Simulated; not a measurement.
# SiF6S2, PBE: a self-consistent calculation at fixed positions

Program: an electronic-structure code (development build), plane waves with its own PAW datasets. The cell is a known structure type with other elements put in, at an estimated volume. It was generated, and needn't be a real material.

## Input

Lengths are in Å, energies in eV and positions fractional. Keys for the starting density, mixing and convergence are left out.

```yaml
crystal:
  lattice:
    - [6.319636, 0.0, 0.0]
    - [-3.159818, 5.472969, 0.0]
    - [0.0, 0.0, 5.233448]
  atoms:
    - { symbol: Si, position: [0.0, 0.0, 0.0] }
    - { symbol: F, position: [0.136, 0.864, 0.2] }
    - { symbol: F, position: [0.136, 0.272, 0.2] }
    - { symbol: F, position: [0.728, 0.864, 0.2] }
    - { symbol: F, position: [0.864, 0.136, 0.8] }
    - { symbol: F, position: [0.272, 0.136, 0.8] }
    - { symbol: F, position: [0.864, 0.728, 0.8] }
    - { symbol: S, position: [0.33333, 0.66667, 0.25] }
    - { symbol: S, position: [0.66667, 0.33333, 0.75] }
kpoints:
  mp_grid: { grid: [4, 4, 4], shift: [0.0, 0.0, 0.5] }
magnetization:
  spin_polarized: false
scf:
  occupations: { method: cold, width: 0.2317 }
  lower_state_search: "off"
hamiltonian:
  pseudopotentials: { kind: paw }
  xc: pbe
basis:
  ecutwfc: 420
```

## Result

- Free energy: -7284.5776 eV per cell, -809.3975 eV per atom (its zero depends on the PAW datasets)
- Energy extrapolated to zero smearing: -7284.5761 eV per cell
- Valence electrons: 58
- k-points at the start of the run: 10
- Spin: not polarised

Electrons near each atom are the smooth valence density's integral over a sphere (radii in Å: Si 1.40, F 0.96, S 1.32). The spheres may overlap, only waves up to 11 Å⁻¹ are summed, and the values aren't ionic charges.

| Atom | Electrons |
|---|---|
| Si 1 | 5.23 |
| F 2 | 6.67 |
| F 3 | 6.67 |
| F 4 | 6.67 |
| F 5 | 6.67 |
| F 6 | 6.67 |
| F 7 | 6.67 |
| S 8 | 4.69 |
| S 9 | 4.69 |

Long-wave Fourier components of the smooth valence density, as its integral over the cell times exp(-iG·r), in electrons:

| h k l | d, Å | Re | Im |
|---|---|---|---|
| 0 1 0 | 5.473 | 13.2 | 0.00 |
| 1 0 0 | 5.473 | 13.2 | 0.00 |
| 1 -1 0 | 5.473 | 13.2 | 0.00 |
| 0 0 1 | 5.233 | 14.2 | 0.00 |
| 0 1 1 | 3.782 | 17.1 | 0.00 |
| 0 1 -1 | 3.782 | -5.79 | 0.00 |
| 1 0 1 | 3.782 | -5.79 | 0.00 |
| 1 0 -1 | 3.782 | 17.1 | 0.00 |
| 1 -1 1 | 3.782 | 17.1 | 0.00 |
| 1 -1 -1 | 3.782 | -5.79 | 0.00 |
| 1 1 0 | 3.160 | -1.06 | 0.00 |
| 1 -2 0 | 3.160 | -1.06 | 0.00 |
| 2 -1 0 | 3.160 | -1.06 | 0.00 |
| 0 2 0 | 2.736 | -14.5 | 0.00 |

This state isn't known to be the ground state.
